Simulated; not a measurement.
# Zn2N2BSb, r2SCANh: a self-consistent calculation at fixed positions

Program: an electronic-structure code (development build), plane waves with its own PAW datasets. The cell is a crystal's, with a point defect. It was generated, and needn't be a real material.

## Input

Lengths are in Å, energies in eV and positions fractional. Keys for the starting density, mixing and convergence are left out.

```yaml
crystal:
  lattice:
    - [-2.378079, -0.052796, 2.471609]
    - [2.495414, 0.025147, 2.588944]
    - [0.077943, 4.953253, -0.02765]
  atoms:
    - { symbol: Zn, position: [0.002964, 0.512474, 0.741314] }
    - { symbol: Zn, position: [0.494174, 0.01579, 0.248468] }
    - { symbol: "N", position: [0.002966, 0.498956, 0.252031] }
    - { symbol: "N", position: [0.502848, 0.017856, 0.749409] }
    - { symbol: B, position: [0.000512, 0.977968, 0.996126] }
    - { symbol: Sb, position: [0.502917, 0.494637, 0.495296] }
kpoints:
  mp_grid: { grid: [3, 3, 2], shift: [0, 0, 0] }
magnetization:
  spin_polarized: false
scf:
  occupations: { method: gaussian, width: 0.034 }
hamiltonian:
  pseudopotentials: { kind: paw }
  xc: r2scanh
total_charge: 1
basis:
  ecutwfc: 500
```

## Result

The hybrid ran on the mesh above. Its free energy and density were then corrected to a 5×5×4 mesh, by adding the change that an r2SCAN run showed between the two meshes.

- Free energy: -14072.9440 eV per cell, -2345.4907 eV per atom (its zero depends on the PAW datasets)
- Valence electrons: 51
- k-points at the start of the run: 10
- Spin: not polarised

Electrons near each atom are the smooth valence density's integral over a sphere (radii in Å: Zn 1.40, N 1.02, B 1.15, Sb 1.40). The spheres may overlap, only waves up to 11 Å⁻¹ are summed, and the values aren't ionic charges.

| Atom | Electrons |
|---|---|
| Zn 1 | 12.31 |
| Zn 2 | 12.19 |
| N 3 | 4.72 |
| N 4 | 4.65 |
| B 5 | 2.51 |
| Sb 6 | 14.38 |

Long-wave Fourier components of the smooth valence density, as its integral over the cell times exp(-iG·r), in electrons:

| h k l | d, Å | Re | Im |
|---|---|---|---|
| 0 0 1 | 4.951 | -10.3 | -0.34 |
| 0 1 0 | 3.593 | -8.51 | -0.73 |
| 1 0 0 | 3.426 | -8.23 | -0.33 |
| 0 1 1 | 2.929 | 9.27 | -9.41 |
| 0 1 -1 | 2.887 | 11.5 | 10.2 |
| 1 0 -1 | 2.859 | 9.38 | -10.4 |
| 1 0 1 | 2.778 | 8.60 | 9.92 |
| 1 1 0 | 2.528 | -12.3 | 1.83 |
| 0 0 2 | 2.476 | -12.2 | -0.49 |
| 1 -1 0 | 2.434 | -12.1 | -2.18 |
| 1 1 -1 | 2.263 | -5.15 | 0.06 |
| 1 1 1 | 2.240 | -6.18 | -0.19 |
| 1 -1 -1 | 2.212 | -5.35 | 0.44 |
| 1 -1 1 | 2.157 | -5.66 | 0.06 |

This state isn't known to be the ground state.
